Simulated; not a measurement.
# Cu4K4O8, PBE: a self-consistent calculation at fixed positions

Program: an electronic-structure code (development build), plane waves with its own PAW datasets. The cell is disordered. It was generated, and needn't be a real material.

## Input

Lengths are in Å, energies in eV and positions fractional. Keys for the starting density, mixing and convergence are left out.

```yaml
crystal:
  lattice:
    - [7.492297, -1.011097, 0.648744]
    - [-1.36396, 6.551843, -0.260587]
    - [0.020641, 0.790187, 5.877375]
  atoms:
    - { symbol: Cu, position: [0.107166, 0.639974, 0.399219] }
    - { symbol: Cu, position: [0.279119, 0.081926, 0.010725] }
    - { symbol: Cu, position: [0.896093, 0.836201, 0.216752] }
    - { symbol: Cu, position: [0.1446, 0.706448, 0.864919] }
    - { symbol: K, position: [0.699127, 0.01033, 0.582236] }
    - { symbol: K, position: [0.176716, 0.092053, 0.522031] }
    - { symbol: K, position: [0.492174, 0.778934, 0.122477] }
    - { symbol: K, position: [0.611857, 0.477628, 0.559081] }
    - { symbol: O, position: [0.291525, 0.374107, 0.15512] }
    - { symbol: O, position: [0.850977, 0.535038, 0.064696] }
    - { symbol: O, position: [0.080588, 0.28086, 0.019384] }
    - { symbol: O, position: [0.861029, 0.706995, 0.808884] }
    - { symbol: O, position: [0.91763, 0.392508, 0.659564] }
    - { symbol: O, position: [0.849522, 0.230593, 0.93108] }
    - { symbol: O, position: [0.305123, 0.578119, 0.6286] }
    - { symbol: O, position: [0.868627, 0.372389, 0.313767] }
kpoints:
  mp_grid: { grid: [3, 3, 3], shift: [0.0, 0.5, 0.5] }
magnetization:
  spin_polarized: false
scf:
  occupations: { method: fermi_dirac }
  lower_state_search: "off"
hamiltonian:
  pseudopotentials: { kind: paw }
  xc: pbe
basis:
  ecutwfc: 420
```

## Result

- Free energy: -37167.3314 eV per cell, -2322.9582 eV per atom (its zero depends on the PAW datasets)
- Energy extrapolated to zero smearing: -37167.1007 eV per cell
- Valence electrons: 160
- k-points at the start of the run: 14
- Spin: not polarised

Electrons near each atom are the smooth valence density's integral over a sphere (radii in Å: Cu 1.40, K 1.40, O 0.95). The spheres may overlap, only waves up to 11 Å⁻¹ are summed, and the values aren't ionic charges.

| Atom | Electrons |
|---|---|
| Cu 1 | 18.20 |
| Cu 2 | 18.19 |
| Cu 3 | 18.12 |
| Cu 4 | 18.17 |
| K 5 | 7.88 |
| K 6 | 7.90 |
| K 7 | 7.90 |
| K 8 | 7.90 |
| O 9 | 5.41 |
| O 10 | 5.31 |
| O 11 | 5.27 |
| O 12 | 5.39 |
| O 13 | 5.33 |
| O 14 | 5.29 |
| O 15 | 5.40 |
| O 16 | 5.36 |

Long-wave Fourier components of the smooth valence density, as the integral over the cell of the density times exp(-iG·r), in electrons:

| h k l | d, Å | Re | Im |
|---|---|---|---|
| 1 0 0 | 7.109 | 44.2 | -20.2 |
| 0 1 0 | 6.264 | -8.68 | 25.5 |
| 0 0 1 | 5.871 | 15.0 | -9.59 |
| 1 -1 0 | 5.788 | -12.8 | -19.9 |
| 1 0 1 | 4.787 | 7.68 | -21.9 |
| 0 1 1 | 4.571 | 23.0 | -7.95 |
| 1 0 -1 | 4.305 | -2.27 | -6.36 |
| 1 -1 -1 | 4.175 | 9.99 | 5.33 |
| 1 -1 1 | 4.071 | 6.16 | -28.3 |
| 1 1 0 | 4.059 | -7.89 | 13.7 |
| 0 1 -1 | 4.045 | 10.9 | 1.70 |
| 2 -1 0 | 3.681 | -26.9 | -6.24 |
| 1 1 1 | 3.582 | -7.15 | -3.52 |
| 2 0 0 | 3.554 | -19.8 | 1.56 |

This state isn't known to be the ground state.
